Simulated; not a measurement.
# KNi2Sc, PBE +U: a self-consistent calculation at fixed positions

Program: an electronic-structure code (development build), plane waves with its own PAW datasets. The cell is a known structure type with other elements put in, then strained and with its atoms displaced. It was generated, and needn't be a real material.

## Input

Lengths are in Å, energies in eV and positions fractional. Keys for the starting density, mixing and convergence are left out.

```yaml
crystal:
  lattice:
    - [0.003966, 3.409933, 3.40506]
    - [3.390136, 0.006604, 3.402423]
    - [3.388393, 3.405552, 0.008347]
  atoms:
    - { symbol: K, position: [0.957186, 0.943149, 0.99354] }
    - { symbol: Ni, position: [0.266904, 0.22759, 0.195207], spin: 2, spin_axis: [-0.36081, 0.03906, -0.93182] }
    - { symbol: Ni, position: [0.735757, 0.681395, 0.819647], spin: 2, spin_axis: [-0.74887, -0.56087, -0.35301] }
    - { symbol: Sc, position: [0.441207, 0.512217, 0.500697] }
kpoints:
  mp_grid: { grid: [5, 5, 5], shift: [0.0, 0.5, 0.0] }
magnetization:
  noncollinear: true
  spin_orbit: false
scf:
  occupations: { method: fermi_dirac }
hamiltonian:
  pseudopotentials: { kind: paw }
  xc: pbe
  hubbard:
    projectors: all-electron-ortho-atomic
    sites: [{ species: Ni, l: d, u_eff: 4.63 }]
basis:
  ecutwfc: 420
```

## Result

- Free energy: -15346.8707 eV per cell, -3836.7177 eV per atom (its zero depends on the PAW datasets)
- Energy extrapolated to zero smearing: -15346.8390 eV per cell
- Valence electrons: 56
- k-points at the start of the run: 125
- Spin: spinor wavefunctions, with every site's spin moment under 0.01 μB

Electrons near each atom are the smooth valence density's integral over a sphere (radii in Å: K 1.40, Ni 1.38, Sc 1.40). The spheres may overlap, only waves up to 11 Å⁻¹ are summed, and the values aren't ionic charges.

| Atom | Electrons |
|---|---|
| K 1 | 8.11 |
| Ni 2 | 17.48 |
| Ni 3 | 17.50 |
| Sc 4 | 9.38 |

Eigenvalues of the Hubbard occupation matrices (spin and orbital together):

- Ni 2 3d: 0.90 0.90 0.90 0.90 0.93 0.93 0.93 0.93 0.94 0.94
- Ni 3 3d: 0.90 0.90 0.90 0.90 0.93 0.93 0.94 0.94 0.94 0.94

Long-wave Fourier components of the smooth valence density, as its integral over the cell times exp(-iG·r), in electrons:

| h k l | d, Å | Re | Im |
|---|---|---|---|
| 1 1 1 | 3.930 | -6.78 | 0.61 |
| 1 0 0 | 3.924 | -4.08 | -1.07 |
| 0 1 0 | 3.920 | -5.98 | 1.47 |
| 0 0 1 | 3.917 | 10.3 | -0.26 |
| 1 0 1 | 3.404 | -16.0 | 5.72 |
| 1 1 0 | 3.400 | -16.0 | -2.47 |
| 0 1 1 | 3.387 | -15.3 | -5.09 |
| 2 1 1 | 2.409 | 30.0 | 11.6 |
| 1 1 2 | 2.402 | 28.2 | 7.78 |
| 0 1 -1 | 2.402 | 28.4 | 7.65 |
| 1 2 1 | 2.401 | 28.1 | 16.4 |
| 1 -1 0 | 2.400 | 31.6 | -5.15 |
| 1 0 -1 | 2.397 | 29.8 | 3.54 |
| 2 1 2 | 2.054 | 7.50 | 1.55 |

A later search on this cell and these settings reached a lower state, so the state above isn't the ground state.
